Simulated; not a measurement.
# PbRb2Cl6, PBE: a self-consistent calculation at fixed positions

Program: an electronic-structure code (development build), plane waves with its own PAW datasets. The cell is a slab in vacuum. It was generated, and needn't be a real material.

## Input

Lengths are in Å, energies in eV and positions fractional. Keys for the starting density, mixing and convergence are left out.

```yaml
crystal:
  lattice:
    - [7.281665, 0.0, 0.0]
    - [3.305773, -12.41464, 0.0]
    - [0.0, 0.0, 18.76716167]
  atoms:
    - { symbol: Pb, position: [0.126787, 0.219547, 0.50419647] }
    - { symbol: Rb, position: [0.951895, 0.57881, 0.53987592] }
    - { symbol: Rb, position: [0.317951, 0.856582, 0.46001919] }
    - { symbol: Cl, position: [0.809056, 0.864856, 0.45291878] }
    - { symbol: Cl, position: [0.829412, 0.352735, 0.46114205] }
    - { symbol: Cl, position: [0.456041, 0.581457, 0.54708122] }
    - { symbol: Cl, position: [0.444493, 0.073541, 0.5390248] }
    - { symbol: Cl, position: [0.313941, 0.358487, 0.46310125] }
    - { symbol: Cl, position: [0.955905, 0.082015, 0.54108677] }
kpoints:
  mp_grid: { grid: [3, 2, 1], shift: [0.5, 0.0, 0.0] }
magnetization:
  spin_polarized: false
scf:
  occupations: { method: fermi_dirac }
  lower_state_search: "off"
hamiltonian:
  pseudopotentials: { kind: paw }
  xc: pbe
efield:
  axis: 3
  dipole_correction: true
  amplitude: -0.058
basis:
  ecutwfc: 420
```

## Result

- Free energy: -24926.4233 eV per cell, -2769.6026 eV per atom (its zero depends on the PAW datasets)
- Energy extrapolated to zero smearing: -24926.3252 eV per cell
- Valence electrons: 74
- k-points at the start of the run: 4
- Spin: not polarised

Electrons near each atom are the smooth valence density's integral over a sphere (radii in Å: Pb 1.40, Rb 1.40, Cl 1.28). The spheres may overlap, only waves up to 11 Å⁻¹ are summed, and the values aren't ionic charges.

| Atom | Electrons |
|---|---|
| Pb 1 | 11.86 |
| Rb 2 | 7.41 |
| Rb 3 | 7.42 |
| Cl 4 | 6.08 |
| Cl 5 | 6.13 |
| Cl 6 | 6.09 |
| Cl 7 | 6.09 |
| Cl 8 | 6.09 |
| Cl 9 | 6.12 |

Long-wave Fourier components of the smooth valence density, as its integral over the cell times exp(-iG·r), in electrons:

| h k l | d, Å | Re | Im |
|---|---|---|---|
| 0 0 1 | 18.767 | -70.6 | 0.56 |
| 0 1 0 | 12.415 | 2.55 | -11.1 |
| 0 1 1 | 10.354 | -1.97 | 10.1 |
| 0 1 -1 | 10.354 | -3.00 | 12.1 |
| 0 0 2 | 9.384 | 61.2 | -1.02 |
| 0 1 2 | 7.486 | 1.36 | -9.27 |
| 0 1 -2 | 7.486 | 3.26 | -12.8 |
| 1 0 0 | 7.037 | 8.95 | -9.38 |
| 1 1 0 | 6.935 | -7.71 | -11.5 |
| 1 0 1 | 6.589 | -8.34 | 9.31 |
| 1 0 -1 | 6.589 | -9.29 | 9.25 |
| 1 1 1 | 6.505 | 8.21 | 11.4 |
| 1 1 -1 | 6.505 | 7.05 | 11.1 |
| 0 0 3 | 6.256 | -47.8 | 1.32 |

This state isn't known to be the ground state.
